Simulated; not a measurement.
# Cd4As6Br2In, r2SCAN: a self-consistent calculation at fixed positions

Program: an electronic-structure code (development build), plane waves with its own PAW datasets. The cell is a crystal's, with a point defect. It was generated, and needn't be a real material.

## Input

Lengths are in Å, energies in eV and positions fractional. Keys for the starting density, mixing and convergence are left out.

```yaml
crystal:
  lattice:
    - [4.069025, 4.700677, -0.031031]
    - [4.049195, -4.683213, 0.030351]
    - [1.533974, 0.054399, -7.93774]
  atoms:
    - { symbol: Cd, position: [0.12771, 0.852116, 0.957799] }
    - { symbol: Cd, position: [0.790243, 0.13395, 0.459233] }
    - { symbol: Cd, position: [0.686065, 0.376902, 0.90283] }
    - { symbol: Cd, position: [0.371014, 0.638947, 0.431859] }
    - { symbol: As, position: [0.195054, 0.063893, 0.679614] }
    - { symbol: As, position: [0.085855, 0.168249, 0.16859] }
    - { symbol: As, position: [0.040779, 0.451167, 0.96234] }
    - { symbol: As, position: [0.443237, 0.016446, 0.501342] }
    - { symbol: As, position: [0.452739, 0.315828, 0.26289] }
    - { symbol: As, position: [0.305905, 0.468723, 0.726233] }
    - { symbol: Br, position: [0.631218, 0.887812, 0.980313] }
    - { symbol: Br, position: [0.925464, 0.62559, 0.443932] }
    - { symbol: In, position: [0.765642, 0.581044, 0.163439] }
kpoints:
  mp_grid: { grid: [3, 3, 3], shift: [0.0, 0.0, 0.5] }
magnetization:
  spin_polarized: false
scf:
  occupations: { method: cold, width: 0.1602 }
  lower_state_search: "off"
hamiltonian:
  pseudopotentials: { kind: paw }
  xc: r2scan
basis:
  ecutwfc: 500
```

## Result

- Free energy: -73452.9452 eV per cell, -5650.2266 eV per atom (its zero depends on the PAW datasets)
- Energy extrapolated to zero smearing: -73452.9486 eV per cell
- Valence electrons: 197
- k-points at the start of the run: 14
- Spin: not polarised

Electrons near each atom are the smooth valence density's integral over a sphere (radii in Å: Cd 1.40, As 1.40, Br 1.40, In 1.40). The spheres may overlap, only waves up to 11 Å⁻¹ are summed, and the values aren't ionic charges.

| Atom | Electrons |
|---|---|
| Cd 1 | 18.94 |
| Cd 2 | 18.98 |
| Cd 3 | 18.87 |
| Cd 4 | 18.96 |
| As 5 | 14.54 |
| As 6 | 14.12 |
| As 7 | 14.68 |
| As 8 | 14.99 |
| As 9 | 14.31 |
| As 10 | 14.19 |
| Br 11 | 6.15 |
| Br 12 | 6.16 |
| In 13 | 11.90 |

Long-wave Fourier components of the smooth valence density, as its integral over the cell times exp(-iG·r), in electrons:

| h k l | d, Å | Re | Im |
|---|---|---|---|
| 0 0 1 | 7.937 | 1.95 | -4.57 |
| 1 0 0 | 6.080 | -1.13 | -18.4 |
| 0 1 0 | 6.070 | -10.0 | -21.9 |
| 1 0 1 | 5.229 | 51.4 | 13.9 |
| 0 1 1 | 5.173 | -25.8 | 3.95 |
| 1 -1 0 | 4.692 | -5.20 | -11.2 |
| 0 1 -1 | 4.533 | -19.4 | 0.05 |
| 1 0 -1 | 4.505 | 17.7 | 3.05 |
| 1 -1 1 | 4.062 | 12.5 | -42.6 |
| 1 -1 -1 | 4.016 | 1.15 | -23.8 |
| 1 1 0 | 3.985 | 25.2 | -7.31 |
| 0 0 2 | 3.969 | 31.6 | 22.1 |
| 1 1 1 | 3.868 | -5.17 | -9.75 |
| 1 0 2 | 3.584 | -5.67 | 5.35 |

This state isn't known to be the ground state.
